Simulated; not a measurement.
# Ca4Si4Sn2, a composed functional: a self-consistent calculation at fixed positions

Program: an electronic-structure code (development build), plane waves with its own PAW datasets. The cell is disordered. It was generated, and needn't be a real material.

## Input

Lengths are in Å, energies in eV and positions fractional. Keys for the starting density, mixing and convergence are left out.

```yaml
crystal:
  lattice:
    - [5.697593, -0.004436, 0.368779]
    - [-0.094327, 6.111909, -0.700026]
    - [-0.204371, 1.087898, 6.499645]
  atoms:
    - { symbol: Ca, position: [0.274378, 0.563497, 0.033782] }
    - { symbol: Ca, position: [0.765166, 0.366666, 0.037973] }
    - { symbol: Ca, position: [0.937542, 0.013351, 0.37219] }
    - { symbol: Ca, position: [0.031665, 0.977131, 0.847084] }
    - { symbol: Si, position: [0.388894, 0.333337, 0.401831] }
    - { symbol: Si, position: [0.611983, 0.670629, 0.320498] }
    - { symbol: Si, position: [0.688078, 0.699502, 0.679909] }
    - { symbol: Si, position: [0.598418, 0.17073, 0.6861] }
    - { symbol: Sn, position: [0.022788, 0.421259, 0.628819] }
    - { symbol: Sn, position: [0.409854, 0.012035, 0.157345] }
kpoints:
  mp_grid: { grid: [3, 3, 3], shift: [0.0, 0.5, 0.5] }
magnetization:
  spin_polarized: false
scf:
  occupations: { method: gaussian, width: 0.0155 }
  lower_state_search: "off"
hamiltonian:
  pseudopotentials: { kind: paw }
  xc: { exchange: r2scan, correlation: pbe }
basis:
  ecutwfc: 500
```

## Result

- Free energy: -21918.2161 eV per cell, -2191.8216 eV per atom (its zero depends on the PAW datasets)
- Energy extrapolated to zero smearing: -21918.2154 eV per cell
- Valence electrons: 84
- k-points at the start of the run: 14
- Spin: not polarised

Electrons near each atom are the smooth valence density's integral over a sphere (radii in Å: Ca 1.40, Si 1.40, Sn 1.40). The spheres may overlap, only waves up to 11 Å⁻¹ are summed, and the values aren't ionic charges.

| Atom | Electrons |
|---|---|
| Ca 1 | 8.55 |
| Ca 2 | 8.66 |
| Ca 3 | 8.56 |
| Ca 4 | 8.56 |
| Si 5 | 3.45 |
| Si 6 | 3.43 |
| Si 7 | 3.27 |
| Si 8 | 3.19 |
| Sn 9 | 12.39 |
| Sn 10 | 12.47 |

Long-wave Fourier components of the smooth valence density, as its integral over the cell times exp(-iG·r), in electrons:

| h k l | d, Å | Re | Im |
|---|---|---|---|
| 0 0 1 | 6.580 | 7.47 | -3.19 |
| 0 1 0 | 6.142 | 2.29 | -8.84 |
| 1 0 0 | 5.705 | 8.84 | -1.99 |
| 0 1 1 | 4.614 | 3.16 | -8.46 |
| 1 0 1 | 4.385 | -13.0 | 10.6 |
| 0 1 -1 | 4.376 | -0.28 | 12.5 |
| 1 0 -1 | 4.240 | -7.05 | -21.5 |
| 1 -1 0 | 4.233 | -6.84 | 2.79 |
| 1 1 0 | 4.128 | 1.18 | -5.18 |
| 1 1 1 | 3.596 | 8.47 | -2.85 |
| 1 -1 -1 | 3.579 | -4.03 | -8.61 |
| 1 -1 1 | 3.542 | -11.8 | -6.44 |
| 1 1 -1 | 3.406 | 9.49 | -1.14 |
| 0 0 2 | 3.290 | 2.18 | -10.1 |

This state isn't known to be the ground state.
